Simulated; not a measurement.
# TmH4, PBE: a self-consistent calculation at fixed positions

Program: an electronic-structure code (development build), plane waves with its own PAW datasets. The system is an isolated atom, molecule or cluster in a periodic box.

## Input

Lengths are in Å, energies in eV and positions fractional. Keys for the starting density, mixing and convergence are left out.

```yaml
crystal:
  lattice:
    - [14.059729, 0.0, 0.0]
    - [0.0, 14.085813, 0.0]
    - [0.0, 0.0, 13.595322]
  atoms:
    - { symbol: Tm, position: [0.490440967, 0.521928895, 0.492024776], spin: 2 }
    - { symbol: H, position: [0.614781384, 0.480446135, 0.405547842] }
    - { symbol: H, position: [0.535981977, 0.615494729, 0.601622585] }
    - { symbol: H, position: [0.44081907, 0.384505271, 0.557026729] }
    - { symbol: H, position: [0.385218616, 0.587636285, 0.398377415] }
kpoints:
  mp_grid: { grid: [1, 1, 1], shift: [0.0, 0.0, 0.0] }
magnetization:
  spin_polarized: true
scf:
  occupations: { method: fermi_dirac, width: 0.0318 }
hamiltonian:
  pseudopotentials: { kind: paw }
  xc: pbe
total_charge: 1
basis:
  ecutwfc: 420
```

## Result

- Free energy: -12963.2442 eV per cell, -2592.6488 eV per atom (its zero depends on the PAW datasets)
- Energy extrapolated to zero smearing: -12963.2440 eV per cell
- Valence electrons: 26
- k-points at the start of the run: 1
- Spin: collinear
- Total spin moment of the cell: about 4.0 μB

Electrons near each atom are the smooth valence density's integral over a sphere (radii in Å: Tm 1.40, H 0.66). The spheres may overlap, only waves up to 11 Å⁻¹ are summed, and the values aren't ionic charges. The spin moments are the program's own, from other spheres that don't overlap.

| Atom | Electrons | Spin moment, μB |
|---|---|---|
| Tm 1 | 20.65 | 1.53 |
| H 2 | 0.51 | 0.46 |
| H 3 | 0.54 | 0.38 |
| H 4 | 0.50 | 0.51 |
| H 5 | 0.52 | 0.43 |

Long-wave Fourier components of the smooth valence density, as its integral over the cell times exp(-iG·r), in electrons:

| h k l | d, Å | Re | Im |
|---|---|---|---|
| 0 1 0 | 14.086 | -24.7 | 3.40 |
| 1 0 0 | 14.060 | -24.9 | -1.41 |
| 0 0 1 | 13.595 | -24.8 | -1.28 |
| 1 1 0 | 9.951 | 23.9 | -2.01 |
| 1 -1 0 | 9.951 | 23.5 | 4.52 |
| 0 1 1 | 9.782 | 23.8 | -1.77 |
| 0 1 -1 | 9.782 | 23.4 | -4.55 |
| 1 0 1 | 9.773 | 23.8 | 2.40 |
| 1 0 -1 | 9.773 | 24.0 | 0.38 |
| 1 1 1 | 8.030 | -23.0 | 0.26 |
| 1 1 -1 | 8.030 | -22.9 | 3.35 |
| 1 -1 1 | 8.030 | -22.4 | -5.03 |
| 1 -1 -1 | 8.030 | -22.8 | -3.57 |
| 0 2 0 | 7.043 | 21.3 | -6.23 |

This state isn't known to be the ground state.
